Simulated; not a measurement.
# B2Al2N2Ni2, PBE: a self-consistent calculation at fixed positions

Program: an electronic-structure code (development build), plane waves with its own PAW datasets. The cell is a known structure type with other elements put in, then strained and with its atoms displaced. It was generated, and needn't be a real material.

## Input

Lengths are in Å, energies in eV and positions fractional. Keys for the starting density, mixing and convergence are left out.

```yaml
crystal:
  lattice:
    - [3.376223, 0.009826, -0.067919]
    - [0.009826, 3.395994, 0.023909]
    - [-0.139115, 0.048971, 6.763863]
  atoms:
    - { symbol: B, position: [0.763895, 0.744295, 0.412922] }
    - { symbol: B, position: [0.235804, 0.270978, 0.573408] }
    - { symbol: Al, position: [0.291117, 0.215973, 0.168581] }
    - { symbol: Al, position: [0.740231, 0.711888, 0.82941] }
    - { symbol: "N", position: [0.765983, 0.795021, 0.163851] }
    - { symbol: "N", position: [0.210161, 0.267047, 0.818198] }
    - { symbol: Ni, position: [0.70542, 0.244985, 0.457967] }
    - { symbol: Ni, position: [0.224892, 0.758025, 0.513645] }
kpoints:
  mp_grid: { grid: [5, 5, 3], shift: [0.5, 0.0, 0.5] }
magnetization:
  spin_polarized: false
scf:
  occupations: { method: fermi_dirac }
  lower_state_search: "off"
hamiltonian:
  pseudopotentials: { kind: paw }
  xc: pbe
basis:
  ecutwfc: 420
```

## Result

- Free energy: -13830.2248 eV per cell, -1728.7781 eV per atom (its zero depends on the PAW datasets)
- Energy extrapolated to zero smearing: -13830.1834 eV per cell
- Valence electrons: 58
- k-points at the start of the run: 38
- Spin: not polarised

Electrons near each atom are the smooth valence density's integral over a sphere (radii in Å: B 1.15, Al 1.40, N 1.02, Ni 1.38). The spheres may overlap, only waves up to 11 Å⁻¹ are summed, and the values aren't ionic charges.

| Atom | Electrons |
|---|---|
| B 1 | 4.42 |
| B 2 | 4.22 |
| Al 3 | 2.01 |
| Al 4 | 1.91 |
| N 5 | 4.81 |
| N 6 | 4.79 |
| Ni 7 | 19.44 |
| Ni 8 | 19.48 |

Long-wave Fourier components of the smooth valence density, as its integral over the cell times exp(-iG·r), in electrons:

| h k l | d, Å | Re | Im |
|---|---|---|---|
| 0 0 1 | 6.759 | -31.3 | -2.91 |
| 0 1 0 | 3.396 | 1.54 | -0.14 |
| 0 0 2 | 3.380 | 23.5 | 4.50 |
| 1 0 0 | 3.374 | -0.37 | -0.26 |
| 1 0 -1 | 3.069 | -9.40 | -0.56 |
| 0 1 1 | 3.052 | 1.24 | -1.59 |
| 0 1 -1 | 3.017 | -2.30 | 1.39 |
| 1 0 1 | 2.971 | 12.8 | 2.95 |
| 1 0 -2 | 2.438 | 3.58 | 0.34 |
| 0 1 2 | 2.413 | 11.6 | 1.06 |
| 1 1 0 | 2.401 | 16.3 | 5.73 |
| 1 -1 0 | 2.386 | -16.4 | -4.05 |
| 0 1 -2 | 2.378 | -10.2 | 2.72 |
| 1 0 2 | 2.341 | -6.21 | -3.04 |

This state isn't known to be the ground state.
